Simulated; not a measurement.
# H2Al2SrSn2Lu2Au2, a composed functional: a self-consistent calculation at fixed positions

Program: an electronic-structure code (development build), plane waves with its own PAW datasets. The cell is a stack of two films. It was generated, and needn't be a real material.

## Input

Lengths are in Å, energies in eV and positions fractional. Keys for the starting density, mixing and convergence are left out.

```yaml
crystal:
  lattice:
    - [8.457032, 0.306739, -0.009753]
    - [0.78066, 4.56137, -0.093542]
    - [-0.007562, -0.130506, 6.771941]
  atoms:
    - { symbol: H, position: [0.065401, 0.229613, 0.168452] }
    - { symbol: H, position: [0.386993, 0.031404, 0.169398] }
    - { symbol: Al, position: [0.06833, 0.585025, 0.167835] }
    - { symbol: Al, position: [0.39821, 0.686542, 0.171524] }
    - { symbol: Sr, position: [0.737852, 0.130613, 0.168191] }
    - { symbol: Sn, position: [0.652782, 0.421867, 0.487509] }
    - { symbol: Sn, position: [0.116194, 0.674502, 0.57187] }
    - { symbol: Lu, position: [0.34746, 0.051274, 0.490943] }
    - { symbol: Lu, position: [0.730972, 0.891345, 0.772345] }
    - { symbol: Au, position: [0.971303, 0.262366, 0.712073] }
    - { symbol: Au, position: [0.442451, 0.526786, 0.788414] }
kpoints:
  mp_grid: { grid: [2, 4, 3], shift: [0.0, 0.5, 0.0] }
magnetization:
  spin_polarized: false
scf:
  occupations: { method: fermi_dirac }
  lower_state_search: "off"
hamiltonian:
  pseudopotentials: { kind: paw }
  xc: { exchange: { slater: 0.43, rpbe: 0.57 }, correlation: lyp }
basis:
  ecutwfc: 420
```

## Result

- Free energy: -71580.7697 eV per cell, -6507.3427 eV per atom (its zero depends on the PAW datasets)
- Energy extrapolated to zero smearing: -71580.6673 eV per cell
- Valence electrons: 134
- k-points at the start of the run: 12
- Spin: not polarised

Electrons near each atom are the smooth valence density's integral over a sphere (radii in Å: H 0.66, Al 1.40, Sr 1.40, Sn 1.40, Lu 1.40, Au 1.40). The spheres may overlap, only waves up to 11 Å⁻¹ are summed, and the values aren't ionic charges.

| Atom | Electrons |
|---|---|
| H 1 | 0.66 |
| H 2 | 0.70 |
| Al 3 | 1.93 |
| Al 4 | 2.19 |
| Sr 5 | 8.25 |
| Sn 6 | 12.52 |
| Sn 7 | 12.35 |
| Lu 8 | 22.85 |
| Lu 9 | 22.83 |
| Au 10 | 17.83 |
| Au 11 | 17.84 |

Long-wave Fourier components of the smooth valence density, as its integral over the cell times exp(-iG·r), in electrons:

| h k l | d, Å | Re | Im |
|---|---|---|---|
| 1 0 0 | 8.284 | -13.4 | 8.19 |
| 0 0 1 | 6.768 | -35.8 | 46.4 |
| 1 0 1 | 5.255 | -7.88 | 21.7 |
| 1 0 -1 | 5.228 | 14.9 | 14.8 |
| 0 1 0 | 4.527 | 8.66 | -5.56 |
| 1 1 0 | 4.366 | 1.33 | -0.68 |
| 2 0 0 | 4.142 | -8.22 | 8.57 |
| 0 1 -1 | 3.834 | 3.72 | 11.6 |
| 1 1 -1 | 3.729 | 11.7 | 15.4 |
| 0 1 1 | 3.696 | -13.3 | 1.55 |
| 1 -1 0 | 3.670 | -0.44 | 9.42 |
| 1 1 1 | 3.611 | 2.51 | 13.7 |
| 2 0 1 | 3.541 | -1.24 | 8.00 |
| 2 0 -1 | 3.525 | 8.40 | -8.51 |

This state isn't known to be the ground state.
